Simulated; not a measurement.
# Al2HgSe4, a composed functional: a self-consistent calculation at fixed positions

Program: an electronic-structure code (development build), plane waves with its own PAW datasets. The cell is a slab in vacuum. It was generated, and needn't be a real material.

## Input

Lengths are in Å, energies in eV and positions fractional. Keys for the starting density, mixing and convergence are left out.

```yaml
crystal:
  lattice:
    - [5.713707, 0.0, 0.0]
    - [3.023641, -6.005764, 0.0]
    - [0.0, 0.0, 21.04457869]
  atoms:
    - { symbol: Al, position: [0.560269, 0.952915, 0.5960955] }
    - { symbol: Hg, position: [0.854982, 0.316755, 0.5394437] }
    - { symbol: Se, position: [0.384131, 0.759261, 0.4039045] }
    - { symbol: Se, position: [0.422622, 0.66561, 0.56861006] }
    - { symbol: Se, position: [0.779852, 0.974223, 0.5082476] }
    - { symbol: Se, position: [0.07158, 0.407172, 0.44719039] }
    - { symbol: Al, position: [0.468183, 0.07948, 0.42340252] }
kpoints:
  mp_grid: { grid: [4, 3, 1], shift: [0.5, 0.0, 0.0] }
magnetization:
  spin_polarized: false
scf:
  occupations: { method: fermi_dirac, width: 0.0653 }
  lower_state_search: "off"
hamiltonian:
  pseudopotentials: { kind: paw }
  xc:
    exchange: { pbe: { weight: 1.0, kappa: 0.462, mu: 0.2337 } }
    correlation: pbe
efield:
  axis: 3
  dipole_correction: true
  amplitude: -0.204
basis:
  ecutwfc: 420
```

## Result

- Free energy: -36753.4500 eV per cell, -5250.4929 eV per atom (its zero depends on the PAW datasets)
- Energy extrapolated to zero smearing: -36753.3994 eV per cell
- Valence electrons: 90
- k-points at the start of the run: 6
- Spin: not polarised

Electrons near each atom are the smooth valence density's integral over a sphere (radii in Å: Al 1.40, Hg 1.40, Se 1.40). The spheres may overlap, only waves up to 11 Å⁻¹ are summed, and the values aren't ionic charges.

| Atom | Electrons |
|---|---|
| Al 1 | 1.96 |
| Hg 2 | 18.61 |
| Se 3 | 14.74 |
| Se 4 | 14.87 |
| Se 5 | 15.14 |
| Se 6 | 14.94 |
| Al 7 | 2.02 |

Long-wave Fourier components of the smooth valence density, as its integral over the cell times exp(-iG·r), in electrons:

| h k l | d, Å | Re | Im |
|---|---|---|---|
| 0 0 1 | 21.045 | -82.4 | -1.54 |
| 0 0 2 | 10.522 | 62.2 | 1.20 |
| 0 0 3 | 7.015 | -36.3 | 1.97 |
| 0 1 0 | 6.006 | -8.09 | 5.00 |
| 0 1 1 | 5.775 | 10.7 | -2.58 |
| 0 1 -1 | 5.775 | 3.68 | -1.84 |
| 0 0 4 | 5.261 | 12.0 | -7.45 |
| 0 1 2 | 5.216 | -9.61 | -4.33 |
| 0 1 -2 | 5.216 | 0.77 | -5.37 |
| 1 1 0 | 5.215 | 11.9 | -20.6 |
| 1 0 0 | 5.103 | -0.30 | 5.21 |
| 1 1 1 | 5.061 | -11.0 | 23.6 |
| 1 1 -1 | 5.061 | -9.32 | 11.1 |
| 1 0 1 | 4.960 | -10.9 | -8.12 |

This state isn't known to be the ground state.
